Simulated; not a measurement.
# Ba2F2Zn2Si2, a composed functional: a self-consistent calculation at fixed positions

Program: an electronic-structure code (development build), plane waves with its own PAW datasets. The cell is a known structure type with other elements put in, at an estimated volume, with no exact symmetry. It was generated, and needn't be a real material.

## Input

Lengths are in Å, energies in eV and positions fractional. Keys for the starting density, mixing and convergence are left out.

```yaml
crystal:
  lattice:
    - [4.02965633, 0.01624313, -0.05080091]
    - [0.01624313, 4.02724172, -0.00495726]
    - [-0.11192945, -0.01092178, 9.12563972]
  atoms:
    - { symbol: Ba, position: [0.746986, 0.72009, 0.348428] }
    - { symbol: Ba, position: [0.291585, 0.252333, 0.634594] }
    - { symbol: F, position: [0.175802, 0.746146, 0.527032] }
    - { symbol: F, position: [0.752031, 0.257447, 0.507397] }
    - { symbol: Zn, position: [0.283338, 0.710171, 0.991739] }
    - { symbol: Zn, position: [0.706544, 0.244057, 0.020269] }
    - { symbol: Si, position: [0.259449, 0.264852, 0.181433] }
    - { symbol: Si, position: [0.722565, 0.724149, 0.835731] }
kpoints:
  mp_grid: { grid: [5, 5, 2], shift: [0.5, 0.5, 0.0] }
magnetization:
  spin_polarized: false
scf:
  occupations: { method: fermi_dirac }
  lower_state_search: "off"
hamiltonian:
  pseudopotentials: { kind: paw }
  xc: { exchange: { rpw86: 0.81, b88: 0.19 }, correlation: lda }
basis:
  ecutwfc: 420
```

## Result

- Free energy: -21853.2398 eV per cell, -2731.6550 eV per atom (its zero depends on the PAW datasets)
- Energy extrapolated to zero smearing: -21853.1941 eV per cell
- Valence electrons: 66
- k-points at the start of the run: 26
- Spin: not polarised

Electrons near each atom are the smooth valence density's integral over a sphere (radii in Å: Ba 1.40, F 0.96, Zn 1.40, Si 1.40). The spheres may overlap, only waves up to 11 Å⁻¹ are summed, and the values aren't ionic charges.

| Atom | Electrons |
|---|---|
| Ba 1 | 7.55 |
| Ba 2 | 7.66 |
| F 3 | 6.85 |
| F 4 | 6.85 |
| Zn 5 | 11.49 |
| Zn 6 | 11.47 |
| Si 7 | 3.42 |
| Si 8 | 3.36 |

Long-wave Fourier components of the smooth valence density, as its integral over the cell times exp(-iG·r), in electrons:

| h k l | d, Å | Re | Im |
|---|---|---|---|
| 0 0 1 | 9.123 | 1.74 | -0.14 |
| 0 0 2 | 4.562 | 26.6 | -4.26 |
| 1 0 0 | 4.029 | -3.75 | 0.60 |
| 0 1 0 | 4.027 | -4.09 | -0.46 |
| 1 0 -1 | 3.720 | -13.0 | -0.07 |
| 0 1 -1 | 3.687 | -2.99 | 0.11 |
| 0 1 1 | 3.681 | 0.56 | 0.86 |
| 1 0 1 | 3.652 | -0.22 | -0.77 |
| 1 0 -2 | 3.058 | 5.71 | -0.29 |
| 0 0 3 | 3.041 | 10.1 | 3.06 |
| 0 1 -2 | 3.022 | 8.53 | 0.07 |
| 0 1 2 | 3.016 | -12.1 | -1.68 |
| 1 0 2 | 2.983 | -7.82 | 0.25 |
| 1 1 0 | 2.860 | 18.1 | 5.12 |

This state isn't known to be the ground state.
